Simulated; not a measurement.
# Gd6Cl5C3, r2SCAN: a self-consistent calculation at fixed positions

Program: an electronic-structure code (development build), plane waves with its own PAW datasets. The cell is strained, with displaced atoms. It was generated, and needn't be a real material.

## Input

Lengths are in Å, energies in eV and positions fractional. Keys for the starting density, mixing and convergence are left out.

```yaml
crystal:
  lattice:
    - [-0.026091, 3.744197, 0.056147]
    - [8.440425, -1.930987, -0.342354]
    - [-0.04078, 1.722011, -9.96382]
  atoms:
    - { symbol: Gd, position: [0.684768, 0.821509, 0.455535] }
    - { symbol: Gd, position: [0.312131, 0.174852, 0.547056] }
    - { symbol: Cl, position: [0.626594, 0.385469, 0.132436] }
    - { symbol: Cl, position: [0.377515, 0.623474, 0.874195] }
    - { symbol: Cl, position: [0.261977, 0.749276, 0.233111] }
    - { symbol: Cl, position: [0.756958, 0.25053, 0.765519] }
    - { symbol: Gd, position: [0.042705, 0.433005, 0.344063] }
    - { symbol: Gd, position: [0.965911, 0.561987, 0.668884] }
    - { symbol: C, position: [0.128392, 0.879848, 0.627056] }
    - { symbol: C, position: [0.868309, 0.124167, 0.372785] }
    - { symbol: C, position: [0.503507, 0.503532, 0.496879] }
    - { symbol: Cl, position: [0.992386, 0.998621, 0.00143] }
    - { symbol: Gd, position: [0.427869, 0.071526, 0.218387] }
    - { symbol: Gd, position: [0.573718, 0.919911, 0.787771] }
kpoints:
  mp_grid: { grid: [5, 2, 2], shift: [0.5, 0.0, 0.5] }
magnetization:
  spin_polarized: false
scf:
  occupations: { method: gaussian, width: 0.0508 }
  lower_state_search: standard
hamiltonian:
  pseudopotentials: { kind: paw }
  xc: r2scan
basis:
  ecutwfc: 500
```

## Result

- Free energy: -62221.9085 eV per cell, -4444.4220 eV per atom (its zero depends on the PAW datasets)
- Energy extrapolated to zero smearing: -62221.8979 eV per cell
- Valence electrons: 155
- k-points at the start of the run: 10
- Spin: not polarised

Electrons near each atom are the smooth valence density's integral over a sphere (radii in Å: Gd 1.40, Cl 1.28, C 1.06). The spheres may overlap, only waves up to 11 Å⁻¹ are summed, and the values aren't ionic charges.

| Atom | Electrons |
|---|---|
| Gd 1 | 15.82 |
| Gd 2 | 15.83 |
| Cl 3 | 6.26 |
| Cl 4 | 6.29 |
| Cl 5 | 6.28 |
| Cl 6 | 6.28 |
| Gd 7 | 15.85 |
| Gd 8 | 15.82 |
| C 9 | 3.62 |
| C 10 | 3.64 |
| C 11 | 3.58 |
| Cl 12 | 6.27 |
| Gd 13 | 15.87 |
| Gd 14 | 15.88 |

Long-wave Fourier components of the smooth valence density, as its integral over the cell times exp(-iG·r), in electrons:

| h k l | d, Å | Re | Im |
|---|---|---|---|
| 0 0 1 | 9.983 | -35.1 | 0.49 |
| 0 1 0 | 8.428 | 12.2 | 0.81 |
| 0 1 1 | 6.551 | -6.76 | 0.56 |
| 0 1 -1 | 6.334 | 21.5 | 1.89 |
| 0 0 2 | 4.991 | -17.1 | 1.60 |
| 0 1 2 | 4.361 | -7.43 | -0.70 |
| 0 1 -2 | 4.232 | 10.2 | 0.19 |
| 0 2 0 | 4.214 | 16.7 | 0.93 |
| 0 2 1 | 3.931 | 12.9 | -0.66 |
| 0 2 -1 | 3.836 | 6.08 | 0.67 |
| 1 -1 0 | 3.627 | -18.9 | 1.97 |
| 1 0 0 | 3.598 | -8.45 | -0.20 |
| 1 -1 1 | 3.581 | -10.5 | -0.41 |
| 1 0 1 | 3.571 | -17.5 | 2.21 |

This state isn't known to be the ground state.
